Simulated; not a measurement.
# Gd2Se4, PBE: a self-consistent calculation at fixed positions

Program: an electronic-structure code (development build), plane waves with its own PAW datasets. The cell is a known structure type with other elements put in, at an estimated volume. It was generated, and needn't be a real material.

## Input

Lengths are in Å, energies in eV and positions fractional. Keys for the starting density, mixing and convergence are left out.

```yaml
crystal:
  lattice:
    - [1.80670143, 3.12929663, 0.0]
    - [-1.80670143, 3.12929663, 0.0]
    - [0.0, 0.0, 14.20362479]
  atoms:
    - { symbol: Gd, position: [0.33333, 0.33334, 0.25] }
    - { symbol: Gd, position: [0.66667, 0.66666, 0.75] }
    - { symbol: Se, position: [0.33333, 0.33334, 0.62] }
    - { symbol: Se, position: [0.66667, 0.66666, 0.12] }
    - { symbol: Se, position: [0.33333, 0.33334, 0.88] }
    - { symbol: Se, position: [0.66667, 0.66666, 0.38] }
kpoints:
  mp_grid: { grid: [6, 6, 2], shift: [0.0, 0.0, 0.5] }
magnetization:
  spin_polarized: true
scf:
  occupations: { method: fermi_dirac }
hamiltonian:
  pseudopotentials: { kind: paw }
  xc: pbe
basis:
  ecutwfc: 420
```

## Result

- Free energy: -40546.5070 eV per cell, -6757.7512 eV per atom (its zero depends on the PAW datasets)
- Energy extrapolated to zero smearing: -40546.4019 eV per cell
- Valence electrons: 100
- k-points at the start of the run: 7
- Spin: collinear
- Total spin moment of the cell: about 12.7 μB

Electrons near each atom are the smooth valence density's integral over a sphere (radii in Å: Gd 1.40, Se 1.40). The spheres may overlap, only waves up to 11 Å⁻¹ are summed, and the values aren't ionic charges. The spin moments are the program's own, from other spheres that don't overlap.

| Atom | Electrons | Spin moment, μB |
|---|---|---|
| Gd 1 | 15.88 | 6.85 |
| Gd 2 | 15.88 | 6.85 |
| Se 3 | 14.98 | -0.24 |
| Se 4 | 14.98 | -0.24 |
| Se 5 | 14.98 | -0.24 |
| Se 6 | 14.98 | -0.24 |

Long-wave Fourier components of the smooth valence density, as its integral over the cell times exp(-iG·r), in electrons:

| h k l | d, Å | Re | Im |
|---|---|---|---|
| 0 0 2 | 7.102 | -28.0 | 0.00 |
| 0 0 4 | 3.551 | -24.0 | 0.00 |
| 0 1 0 | 3.129 | -33.3 | 0.00 |
| 1 0 0 | 3.129 | -33.3 | 0.00 |
| 1 1 0 | 3.129 | -33.3 | 0.00 |
| 0 1 1 | 3.056 | 7.89 | 0.00 |
| 0 1 -1 | 3.056 | -7.89 | 0.00 |
| 1 0 1 | 3.056 | 7.89 | 0.00 |
| 1 0 -1 | 3.056 | -7.89 | 0.00 |
| 1 1 1 | 3.056 | -7.89 | 0.00 |
| 1 1 -1 | 3.056 | 7.89 | 0.00 |
| 0 1 2 | 2.864 | 8.92 | 0.00 |
| 0 1 -2 | 2.864 | 8.92 | 0.00 |
| 1 0 2 | 2.864 | 8.92 | 0.00 |

This state isn't known to be the ground state.
